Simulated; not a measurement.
# Rb3F6Hg, PBE: a self-consistent calculation at fixed positions

Program: an electronic-structure code (development build), plane waves with its own PAW datasets. The cell is a known structure type with other elements put in, at an estimated volume. It was generated, and needn't be a real material.

## Input

Lengths are in Å, energies in eV and positions fractional. Keys for the starting density, mixing and convergence are left out.

```yaml
crystal:
  lattice:
    - [0.0, 6.414442, 0.0]
    - [6.414442, 0.0, 0.0]
    - [3.207221, 3.207221, -4.631561]
  atoms:
    - { symbol: Rb, position: [0.5, 0.5, 0.0] }
    - { symbol: F, position: [0.21, 0.21, 0.58] }
    - { symbol: F, position: [0.79, 0.79, 0.42] }
    - { symbol: Rb, position: [0.75, 0.25, 0.5] }
    - { symbol: Rb, position: [0.25, 0.75, 0.5] }
    - { symbol: F, position: [0.0, 0.29, 0.0] }
    - { symbol: F, position: [0.29, 0.0, 0.0] }
    - { symbol: F, position: [0.0, 0.71, 0.0] }
    - { symbol: F, position: [0.71, 0.0, 0.0] }
    - { symbol: Hg, position: [0.0, 0.0, 0.0] }
kpoints:
  mp_grid: { grid: [4, 4, 4], shift: [0.0, 0.0, 0.5] }
magnetization:
  spin_polarized: false
scf:
  occupations: { method: gaussian, width: 0.055 }
  lower_state_search: "off"
hamiltonian:
  pseudopotentials: { kind: paw }
  xc: pbe
basis:
  ecutwfc: 420
```

## Result

- Free energy: -28464.3022 eV per cell, -2846.4302 eV per atom (its zero depends on the PAW datasets)
- Energy extrapolated to zero smearing: -28464.2989 eV per cell
- Valence electrons: 89
- k-points at the start of the run: 11
- Spin: not polarised

Electrons near each atom are the smooth valence density's integral over a sphere (radii in Å: Rb 1.40, F 0.96, Hg 1.40). The spheres may overlap, only waves up to 11 Å⁻¹ are summed, and the values aren't ionic charges.

| Atom | Electrons |
|---|---|
| Rb 1 | 7.45 |
| F 2 | 6.78 |
| F 3 | 6.78 |
| Rb 4 | 7.49 |
| Rb 5 | 7.49 |
| F 6 | 6.80 |
| F 7 | 6.80 |
| F 8 | 6.80 |
| F 9 | 6.80 |
| Hg 10 | 20.27 |

Long-wave Fourier components of the smooth valence density, as its integral over the cell times exp(-iG·r), in electrons:

| h k l | d, Å | Re | Im |
|---|---|---|---|
| 0 1 0 | 5.274 | 23.2 | 0.00 |
| 1 0 0 | 5.274 | 23.2 | 0.00 |
| 0 1 1 | 5.274 | 23.2 | 0.00 |
| 1 0 1 | 5.274 | 23.2 | 0.00 |
| 0 0 1 | 4.632 | 24.0 | 0.00 |
| 1 1 1 | 4.536 | 16.1 | 0.00 |
| 1 -1 0 | 4.536 | 16.1 | 0.00 |
| 1 1 0 | 3.241 | 11.0 | 0.00 |
| 1 1 2 | 3.241 | 11.0 | 0.00 |
| 1 -1 1 | 3.241 | 11.0 | 0.00 |
| 1 -1 -1 | 3.241 | 11.0 | 0.00 |
| 0 2 1 | 3.207 | 39.8 | 0.00 |
| 2 0 1 | 3.207 | 39.8 | 0.00 |
| 0 1 -1 | 2.782 | 8.52 | 0.00 |

This state isn't known to be the ground state.
